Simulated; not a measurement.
# W2Al2B2AgO2In, a composed functional: a self-consistent calculation at fixed positions

Program: an electronic-structure code (development build), plane waves with its own PAW datasets. The cell is a stack of two films. It was generated, and needn't be a real material.

## Input

Lengths are in Å, energies in eV and positions fractional. Keys for the starting density, mixing and convergence are left out.

```yaml
crystal:
  lattice:
    - [3.195603, -0.076563, -0.023184]
    - [-0.658778, -6.852667, -0.094089]
    - [-0.048144, 0.098177, 6.656142]
  atoms:
    - { symbol: W, position: [0.379346, 0.072631, 0.333548] }
    - { symbol: W, position: [0.895982, 0.715875, 0.439867] }
    - { symbol: Al, position: [0.882132, 0.220657, 0.054054] }
    - { symbol: Al, position: [0.381069, 0.461479, 0.245365] }
    - { symbol: B, position: [0.885436, 0.909469, 0.128927] }
    - { symbol: B, position: [0.390742, 0.767089, 0.169471] }
    - { symbol: Ag, position: [0.749376, 0.197887, 0.639312] }
    - { symbol: O, position: [0.912991, 0.522593, 0.674973] }
    - { symbol: O, position: [0.608013, 0.881839, 0.579098] }
    - { symbol: In, position: [0.508858, 0.671996, 0.83672] }
kpoints:
  mp_grid: { grid: [6, 3, 3], shift: [0.5, 0.0, 0.0] }
magnetization:
  spin_polarized: false
scf:
  occupations: { method: fermi_dirac, width: 0.0611 }
  lower_state_search: "off"
hamiltonian:
  pseudopotentials: { kind: paw }
  xc: { exchange: r2scan, correlation: pbesol }
basis:
  ecutwfc: 500
```

## Result

- Free energy: -36585.1545 eV per cell, -3658.5154 eV per atom (its zero depends on the PAW datasets)
- Energy extrapolated to zero smearing: -36585.1331 eV per cell
- Valence electrons: 84
- k-points at the start of the run: 27
- Spin: not polarised

Electrons near each atom are the smooth valence density's integral over a sphere (radii in Å: W 1.40, Al 1.40, B 1.15, Ag 1.40, O 0.95, In 1.40). The spheres may overlap, only waves up to 11 Å⁻¹ are summed, and the values aren't ionic charges.

| Atom | Electrons |
|---|---|
| W 1 | 12.59 |
| W 2 | 13.03 |
| Al 3 | 2.26 |
| Al 4 | 2.39 |
| B 5 | 2.95 |
| B 6 | 3.05 |
| Ag 7 | 18.21 |
| O 8 | 5.75 |
| O 9 | 5.89 |
| In 10 | 11.60 |

Long-wave Fourier components of the smooth valence density, as its integral over the cell times exp(-iG·r), in electrons:

| h k l | d, Å | Re | Im |
|---|---|---|---|
| 0 1 0 | 6.864 | 7.85 | 5.88 |
| 0 0 1 | 6.654 | -24.8 | 8.69 |
| 0 1 -1 | 4.848 | -11.1 | 14.6 |
| 0 1 1 | 4.710 | -4.48 | -6.38 |
| 0 2 0 | 3.432 | -14.0 | -20.2 |
| 0 0 2 | 3.327 | -5.89 | -4.55 |
| 1 0 0 | 3.188 | -7.07 | 18.3 |
| 0 2 -1 | 3.087 | -0.16 | 13.5 |
| 0 1 -2 | 3.028 | 16.7 | 9.31 |
| 0 2 1 | 3.015 | 10.6 | -3.18 |
| 1 -1 0 | 2.974 | -10.9 | 0.38 |
| 0 1 2 | 2.960 | -13.8 | 3.13 |
| 1 0 -1 | 2.894 | 11.3 | -10.4 |
| 1 0 1 | 2.856 | -20.4 | -13.9 |

This state isn't known to be the ground state.
